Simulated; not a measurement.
# Ni2Ga4, PBE with spin-orbit coupling: a self-consistent calculation at fixed positions

Program: an electronic-structure code (development build), plane waves with its own PAW datasets. The cell is a known structure type with other elements put in, then strained and with its atoms displaced. It was generated, and needn't be a real material.

## Input

Lengths are in Å, energies in eV and positions fractional. Keys for the starting density, mixing and convergence are left out.

```yaml
crystal:
  lattice:
    - [-0.042606, 4.731444, -0.038557]
    - [0.006833, -2.401298, 4.413492]
    - [4.136681, 2.32868, -0.032913]
  atoms:
    - { symbol: Ni, position: [0.951824, 0.951811, 0.007102] }
    - { symbol: Ni, position: [0.236641, 0.516803, 0.540859] }
    - { symbol: Ga, position: [0.705735, 0.965508, 0.628118] }
    - { symbol: Ga, position: [0.384492, 0.004136, 0.317263] }
    - { symbol: Ga, position: [0.5622, 0.549587, 0.901876] }
    - { symbol: Ga, position: [0.90275, 0.4904, 0.17027] }
kpoints:
  mp_grid: { grid: [5, 4, 4], shift: [0.5, 0.5, 0.0] }
magnetization:
  noncollinear: true
  spin_orbit: true
scf:
  occupations: { method: fermi_dirac }
hamiltonian:
  pseudopotentials: { kind: paw_fr }
  xc: pbe
basis:
  ecutwfc: 420
```

## Result

- Free energy: -26812.4227 eV per cell, -4468.7371 eV per atom (its zero depends on the PAW datasets)
- Energy extrapolated to zero smearing: -26812.3813 eV per cell
- Valence electrons: 88
- k-points at the start of the run: 40
- Spin: spinor wavefunctions, with every site's spin moment under 0.01 μB

Electrons near each atom are the smooth valence density's integral over a sphere (radii in Å: Ni 1.38, Ga 1.40). The spheres may overlap, only waves up to 11 Å⁻¹ are summed, and the values aren't ionic charges.

| Atom | Electrons |
|---|---|
| Ni 1 | 17.84 |
| Ni 2 | 17.61 |
| Ga 3 | 12.28 |
| Ga 4 | 12.21 |
| Ga 5 | 12.43 |
| Ga 6 | 12.25 |

Long-wave Fourier components of the smooth valence density, as its integral over the cell times exp(-iG·r), in electrons:

| h k l | d, Å | Re | Im |
|---|---|---|---|
| 0 1 0 | 4.394 | -0.35 | 11.0 |
| 0 0 1 | 4.157 | 2.52 | -1.92 |
| 1 -1 0 | 3.764 | 5.59 | 11.8 |
| 1 0 0 | 3.732 | 4.10 | 2.26 |
| 1 -1 1 | 3.726 | 3.72 | -3.24 |
| 1 0 1 | 3.676 | 8.10 | 12.7 |
| 0 1 -1 | 3.030 | 8.82 | 6.46 |
| 0 1 1 | 3.010 | 0.93 | 0.49 |
| 1 -2 0 | 2.404 | 9.87 | -10.9 |
| 1 -2 1 | 2.399 | 2.96 | 0.48 |
| 1 1 0 | 2.380 | 0.14 | 10.7 |
| 2 -1 1 | 2.365 | -2.13 | -6.36 |
| 1 1 1 | 2.360 | 2.79 | -2.61 |
| 1 -1 -1 | 2.326 | 36.2 | -30.8 |

This state isn't known to be the ground state.
